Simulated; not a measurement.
# O6Sr2ReDy, PBE: a self-consistent calculation at fixed positions

Program: an electronic-structure code (development build), plane waves with its own PAW datasets. The cell is disordered. It was generated, and needn't be a real material.

## Input

Lengths are in Å, energies in eV and positions fractional. Keys for the starting density, mixing and convergence are left out.

```yaml
crystal:
  lattice:
    - [5.676801, -0.287166, -0.530282]
    - [-0.596554, 5.273725, 0.106265]
    - [-0.882705, 0.611338, 5.070805]
  atoms:
    - { symbol: O, position: [0.014906, 0.007468, 0.054771] }
    - { symbol: O, position: [0.850722, 0.55006, 0.987389] }
    - { symbol: O, position: [0.500054, 0.281983, 0.192342] }
    - { symbol: O, position: [0.818149, 0.248377, 0.150005] }
    - { symbol: O, position: [0.71462, 0.565226, 0.656948] }
    - { symbol: O, position: [0.870183, 0.445845, 0.394625] }
    - { symbol: Sr, position: [0.127068, 0.800536, 0.665694] }
    - { symbol: Sr, position: [0.584054, 0.753398, 0.187941] }
    - { symbol: Re, position: [0.226485, 0.345627, 0.413355] }
    - { symbol: Dy, position: [0.675033, 0.102567, 0.66231] }
kpoints:
  mp_grid: { grid: [4, 4, 4], shift: [0.5, 0.5, 0.0] }
magnetization:
  spin_polarized: false
scf:
  occupations: { method: fermi_dirac }
  lower_state_search: "off"
hamiltonian:
  pseudopotentials: { kind: paw }
  xc: pbe
basis:
  ecutwfc: 420
```

## Result

- Free energy: -31948.6763 eV per cell, -3194.8676 eV per atom (its zero depends on the PAW datasets)
- Energy extrapolated to zero smearing: -31948.2372 eV per cell
- Valence electrons: 91
- k-points at the start of the run: 32
- Spin: not polarised

Electrons near each atom are the smooth valence density's integral over a sphere (radii in Å: O 0.95, Sr 1.40, Re 1.40, Dy 1.40). The spheres may overlap, only waves up to 11 Å⁻¹ are summed, and the values aren't ionic charges.

| Atom | Electrons |
|---|---|
| O 1 | 5.44 |
| O 2 | 5.45 |
| O 3 | 5.52 |
| O 4 | 5.46 |
| O 5 | 5.53 |
| O 6 | 5.61 |
| Sr 7 | 8.20 |
| Sr 8 | 8.23 |
| Re 9 | 13.35 |
| Dy 10 | 18.01 |

Long-wave Fourier components of the smooth valence density, as its integral over the cell times exp(-iG·r), in electrons:

| h k l | d, Å | Re | Im |
|---|---|---|---|
| 1 0 0 | 5.457 | 0.95 | 19.3 |
| 0 1 0 | 5.200 | -1.79 | -14.7 |
| 0 0 1 | 4.961 | -11.3 | -2.23 |
| 1 0 -1 | 4.227 | 12.0 | 5.38 |
| 1 -1 0 | 4.032 | -6.78 | -0.85 |
| 0 1 1 | 3.822 | -3.49 | 20.4 |
| 1 -1 -1 | 3.658 | -0.41 | 7.69 |
| 1 1 0 | 3.545 | -0.69 | 6.27 |
| 0 1 -1 | 3.395 | 10.6 | -4.08 |
| 1 0 1 | 3.289 | -4.73 | 4.87 |
| 1 1 -1 | 3.000 | 17.6 | -15.0 |
| 1 1 1 | 2.781 | -2.87 | -2.98 |
| 1 -1 1 | 2.778 | 9.48 | -15.5 |
| 2 0 0 | 2.729 | -11.7 | -11.0 |

This state isn't known to be the ground state.
